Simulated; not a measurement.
# F6FeSn, LDA +U: a self-consistent calculation at fixed positions

Program: an electronic-structure code (development build), plane waves with its own PAW datasets. The cell is strained, with displaced atoms. It was generated, and needn't be a real material.

## Input

Lengths are in Å, energies in eV and positions fractional. Keys for the starting density, mixing and convergence are left out.

```yaml
crystal:
  lattice:
    - [5.286774, -0.001576, 0.011115]
    - [-2.644752, 4.548548, -0.015675]
    - [-2.633955, 1.506316, 4.73231]
  atoms:
    - { symbol: F, position: [0.461802, 0.996585, 0.27032] }
    - { symbol: F, position: [0.002074, 0.118648, 0.289377] }
    - { symbol: F, position: [0.83253, 0.629809, 0.204899] }
    - { symbol: F, position: [0.616958, 0.071069, 0.768392] }
    - { symbol: F, position: [0.012051, 0.755648, 0.788063] }
    - { symbol: F, position: [0.214404, 0.379521, 0.805073] }
    - { symbol: Fe, position: [0.485104, 0.510118, 0.477039] }
    - { symbol: Sn, position: [0.988129, 0.005995, 0.003146] }
kpoints:
  mp_grid: { grid: [4, 4, 4], shift: [0.0, 0.0, 0.0] }
magnetization:
  spin_polarized: true
scf:
  occupations: { method: fermi_dirac }
hamiltonian:
  pseudopotentials: { kind: paw }
  xc: lda
  hubbard:
    projectors: all-electron-ortho-atomic
    sites:
      - { species: Fe, l: d, u_eff: 3.99 }
      - { species: F, l: p, u_eff: 0.0 }
    v: [{ species: [Fe, F], l: [d, p], v: 1.31, r_cut: 2.772 }]
basis:
  ecutwfc: 420
```

## Result

- Free energy: -15058.1441 eV per cell, -1882.2680 eV per atom (its zero depends on the PAW datasets)
- Energy extrapolated to zero smearing: -15058.1441 eV per cell
- Valence electrons: 72
- k-points at the start of the run: 36
- Spin: collinear
- Total spin moment of the cell: about 4.0 μB

Electrons near each atom are the smooth valence density's integral over a sphere (radii in Å: F 0.96, Fe 1.40, Sn 1.40). The spheres may overlap, only waves up to 11 Å⁻¹ are summed, and the values aren't ionic charges. The spin moments are the program's own, from other spheres that don't overlap.

| Atom | Electrons | Spin moment, μB |
|---|---|---|
| F 1 | 6.60 | 0.04 |
| F 2 | 6.70 | 0.02 |
| F 3 | 6.81 | 0.01 |
| F 4 | 6.72 | 0.02 |
| F 5 | 6.60 | 0.03 |
| F 6 | 6.73 | 0.01 |
| Fe 7 | 14.40 | 3.59 |
| Sn 8 | 13.59 | 0.00 |

Long-wave Fourier components of the smooth valence density, as its integral over the cell times exp(-iG·r), in electrons:

| h k l | d, Å | Re | Im |
|---|---|---|---|
| 0 0 1 | 4.741 | 1.21 | -2.21 |
| 1 0 0 | 4.352 | 3.53 | 1.03 |
| 1 -1 -1 | 4.345 | 1.28 | 2.57 |
| 0 1 0 | 4.337 | 5.10 | 0.19 |
| 1 -1 0 | 3.856 | 19.0 | 0.76 |
| 1 0 -1 | 3.842 | 17.8 | 0.52 |
| 0 1 1 | 3.824 | 18.9 | -2.51 |
| 1 0 1 | 2.808 | 24.1 | 2.78 |
| 0 1 -1 | 2.807 | 14.0 | 3.49 |
| 1 -1 -2 | 2.799 | 26.3 | 1.51 |
| 2 -1 -1 | 2.643 | 4.12 | 5.33 |
| 1 -2 -1 | 2.631 | 5.28 | 6.62 |
| 1 1 0 | 2.629 | 5.95 | 7.05 |
| 1 -1 1 | 2.422 | -5.35 | -6.45 |

This state isn't known to be the ground state.
